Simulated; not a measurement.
# IrCs2Cl6, PBE +U: a self-consistent calculation at fixed positions

Program: an electronic-structure code (development build), plane waves with its own PAW datasets. The cell is a known structure type with other elements put in, at an estimated volume. It was generated, and needn't be a real material.

## Input

Lengths are in Å, energies in eV and positions fractional. Keys for the starting density, mixing and convergence are left out.

```yaml
crystal:
  lattice:
    - [0.0, 5.345352, 5.345352]
    - [5.345352, 0.0, 5.345352]
    - [5.345352, 5.345352, 0.0]
  atoms:
    - { symbol: Ir, position: [0.0, 0.0, 0.0], spin: 5.0 }
    - { symbol: Cs, position: [0.25, 0.25, 0.25] }
    - { symbol: Cs, position: [0.75, 0.75, 0.75] }
    - { symbol: Cl, position: [0.778713918, 0.221286082, 0.221286082] }
    - { symbol: Cl, position: [0.221286082, 0.778713918, 0.778713918] }
    - { symbol: Cl, position: [0.221286082, 0.778713918, 0.221286082] }
    - { symbol: Cl, position: [0.778713918, 0.221286082, 0.778713918] }
    - { symbol: Cl, position: [0.221286082, 0.221286082, 0.778713918] }
    - { symbol: Cl, position: [0.778713918, 0.778713918, 0.221286082] }
kpoints:
  mp_grid: { grid: [3, 3, 3], shift: [0.0, 0.0, 0.0] }
magnetization:
  spin_polarized: true
scf:
  occupations: { method: fermi_dirac, width: 0.0763 }
hamiltonian:
  pseudopotentials: { kind: paw }
  xc: pbe
  hubbard:
    projectors: all-electron-ortho-atomic
    sites: [{ species: Ir, l: d, u_eff: 1.99 }]
basis:
  ecutwfc: 420
```

## Result

- Free energy: -29763.6456 eV per cell, -3307.0717 eV per atom (its zero depends on the PAW datasets)
- Energy extrapolated to zero smearing: -29763.6391 eV per cell
- Valence electrons: 77
- k-points at the start of the run: 14 (the crystal's symmetry wasn't imposed)
- Spin: collinear
- Total spin moment of the cell: about 1.0 μB

Electrons near each atom are the smooth valence density's integral over a sphere (radii in Å: Ir 1.40, Cs 1.40, Cl 1.28). The spheres may overlap, only waves up to 11 Å⁻¹ are summed, and the values aren't ionic charges. The spin moments are the program's own, from other spheres that don't overlap.

| Atom | Electrons | Spin moment, μB |
|---|---|---|
| Ir 1 | 15.91 | 0.57 |
| Cs 2 | 6.67 | 0.00 |
| Cs 3 | 6.67 | 0.00 |
| Cl 4 | 6.21 | 0.03 |
| Cl 5 | 6.21 | 0.03 |
| Cl 6 | 6.21 | 0.03 |
| Cl 7 | 6.21 | 0.03 |
| Cl 8 | 6.21 | 0.03 |
| Cl 9 | 6.21 | 0.03 |

Eigenvalues of the Hubbard occupation matrices (spin up; spin down):

- Ir 1 5d: 0.53 0.53 0.99 0.99 0.99; 0.38 0.51 0.51 0.98 0.98

Long-wave Fourier components of the smooth valence density, as its integral over the cell times exp(-iG·r), in electrons:

| h k l | d, Å | Re | Im |
|---|---|---|---|
| 0 0 1 | 6.172 | 21.1 | 0.00 |
| 0 1 0 | 6.172 | 21.1 | 0.00 |
| 1 0 0 | 6.172 | 21.1 | 0.00 |
| 1 1 1 | 6.172 | 21.1 | 0.00 |
| 0 1 1 | 5.345 | 13.9 | 0.00 |
| 1 0 1 | 5.345 | 13.9 | 0.00 |
| 1 1 0 | 5.345 | 13.9 | 0.00 |
| 0 1 -1 | 3.780 | 12.4 | 0.00 |
| 1 0 -1 | 3.780 | 12.5 | 0.00 |
| 1 1 2 | 3.780 | 12.4 | 0.00 |
| 1 2 1 | 3.780 | 12.4 | 0.00 |
| 1 -1 0 | 3.780 | 12.5 | 0.00 |
| 2 1 1 | 3.780 | 12.5 | 0.00 |
| 0 1 2 | 3.223 | 9.18 | 0.00 |

This state isn't known to be the ground state.
